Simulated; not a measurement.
# NiFe, PBE: a self-consistent calculation at fixed positions

Program: an electronic-structure code (development build), plane waves with its own PAW datasets. The cell is a known structure type with other elements put in, then strained and with its atoms displaced. It was generated, and needn't be a real material.

## Input

Lengths are in Å, energies in eV and positions fractional. Keys for the starting density, mixing and convergence are left out.

```yaml
crystal:
  lattice:
    - [2.81579, -0.014749, -0.017222]
    - [-0.014749, 2.840876, 0.053232]
    - [-0.017222, 0.053232, 2.81505]
  atoms:
    - { symbol: Ni, position: [0.996258, 0.99091, 0.039186] }
    - { symbol: Fe, position: [0.586279, 0.511176, 0.455635] }
kpoints:
  mp_grid: { grid: [6, 6, 6], shift: [0.5, 0.0, 0.5] }
magnetization:
  spin_polarized: false
scf:
  occupations: { method: fermi_dirac }
  lower_state_search: "off"
hamiltonian:
  pseudopotentials: { kind: paw }
  xc: pbe
basis:
  ecutwfc: 420
```

## Result

- Free energy: -10319.0964 eV per cell, -5159.5482 eV per atom (its zero depends on the PAW datasets)
- Energy extrapolated to zero smearing: -10319.0126 eV per cell
- Valence electrons: 34
- k-points at the start of the run: 108
- Spin: not polarised

Electrons near each atom are the smooth valence density's integral over a sphere (radii in Å: Ni 1.38, Fe 1.40). The spheres may overlap, only waves up to 11 Å⁻¹ are summed, and the values aren't ionic charges.

| Atom | Electrons |
|---|---|
| Ni 1 | 18.05 |
| Fe 2 | 16.07 |

Long-wave Fourier components of the smooth valence density, as its integral over the cell times exp(-iG·r), in electrons:

| h k l | d, Å | Re | Im |
|---|---|---|---|
| 0 1 0 | 2.839 | 2.17 | 1.54 |
| 1 0 0 | 2.816 | 3.74 | 6.02 |
| 0 0 1 | 2.813 | 2.19 | -6.26 |
| 0 1 1 | 2.037 | 18.7 | -0.23 |
| 1 -1 0 | 2.009 | 17.9 | -4.16 |
| 1 0 -1 | 2.002 | 15.7 | -3.33 |
| 1 1 0 | 1.989 | 17.1 | -3.93 |
| 1 0 1 | 1.978 | 18.0 | -4.43 |
| 0 1 -1 | 1.962 | 17.5 | 0.27 |
| 1 -1 -1 | 1.663 | 3.58 | 6.50 |
| 1 1 1 | 1.638 | 2.19 | 0.78 |
| 1 1 -1 | 1.611 | 3.90 | 7.78 |
| 1 -1 1 | 1.609 | 1.72 | -1.09 |
| 0 2 0 | 1.420 | 12.6 | 0.07 |

This state isn't known to be the ground state.
